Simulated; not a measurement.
# Ag2Be4, PBE +U with spin-orbit coupling: a self-consistent calculation at fixed positions

Program: an electronic-structure code (development build), plane waves with its own PAW datasets. The cell is a crystal's, with a point defect. It was generated, and needn't be a real material.

## Input

Lengths are in Å, energies in eV and positions fractional. Keys for the starting density, mixing and convergence are left out.

```yaml
crystal:
  lattice:
    - [-0.005701, 3.103802, 3.098265]
    - [3.097445, -0.003559, 3.096123]
    - [3.090579, 3.094793, 0.003307]
  atoms:
    - { symbol: Ag, position: [0.94661, 0.034526, 0.033376] }
    - { symbol: Be, position: [0.293826, 0.231101, 0.222752] }
    - { symbol: Be, position: [0.566593, 0.695905, 0.549117] }
    - { symbol: Be, position: [0.08375, 0.621013, 0.644318] }
    - { symbol: Be, position: [0.700152, 0.683706, 0.108467] }
    - { symbol: Ag, position: [0.619905, 0.12783, 0.641189] }
kpoints:
  mp_grid: { grid: [5, 5, 5], shift: [0.0, 0.0, 0.0] }
magnetization:
  noncollinear: true
  spin_orbit: true
scf:
  occupations: { method: fermi_dirac, width: 0.0948 }
hamiltonian:
  pseudopotentials: { kind: paw_fr }
  xc: pbe
  hubbard:
    projectors: all-electron-ortho-atomic
    sites: [{ species: Ag, l: d, u: 4.74, j: 0.51 }]
    double_counting: amf
basis:
  ecutwfc: 420
```

## Result

- Free energy: -15552.5913 eV per cell, -2592.0986 eV per atom (its zero depends on the PAW datasets)
- Energy extrapolated to zero smearing: -15552.5782 eV per cell
- Valence electrons: 46
- k-points at the start of the run: 63
- Spin: spinor wavefunctions, with every site's spin moment under 0.01 μB

Electrons near each atom are the smooth valence density's integral over a sphere (radii in Å: Ag 1.40, Be 1.31). The spheres may overlap, only waves up to 11 Å⁻¹ are summed, and the values aren't ionic charges.

| Atom | Electrons |
|---|---|
| Ag 1 | 18.67 |
| Be 2 | 2.05 |
| Be 3 | 2.71 |
| Be 4 | 2.58 |
| Be 5 | 3.10 |
| Ag 6 | 18.98 |

Eigenvalues of the Hubbard occupation matrices (spin and orbital together):

- Ag 1 4d: 0.97 0.97 0.98 0.98 0.98 0.98 0.98 0.98 0.99 0.99
- Ag 6 4d: 0.97 0.97 0.97 0.97 0.98 0.98 0.98 0.98 0.99 0.99

Long-wave Fourier components of the smooth valence density, as its integral over the cell times exp(-iG·r), in electrons:

| h k l | d, Å | Re | Im |
|---|---|---|---|
| 1 0 0 | 3.583 | 2.44 | 14.3 |
| 0 1 0 | 3.580 | 22.3 | -11.6 |
| 1 1 1 | 3.575 | 2.05 | -9.36 |
| 0 0 1 | 3.570 | 4.32 | 7.52 |
| 1 0 1 | 3.101 | 12.0 | -10.2 |
| 0 1 1 | 3.097 | 12.8 | 6.52 |
| 1 1 0 | 3.095 | 11.2 | 14.0 |
| 1 -1 0 | 2.196 | -1.09 | 4.47 |
| 2 1 1 | 2.193 | 18.3 | 1.33 |
| 1 2 1 | 2.190 | -0.15 | -1.98 |
| 1 0 -1 | 2.189 | 17.2 | 5.97 |
| 0 1 -1 | 2.189 | 0.27 | -0.87 |
| 1 1 2 | 2.187 | 18.2 | -4.55 |
| 2 0 1 | 1.872 | 12.1 | 8.37 |

This state isn't known to be the ground state.
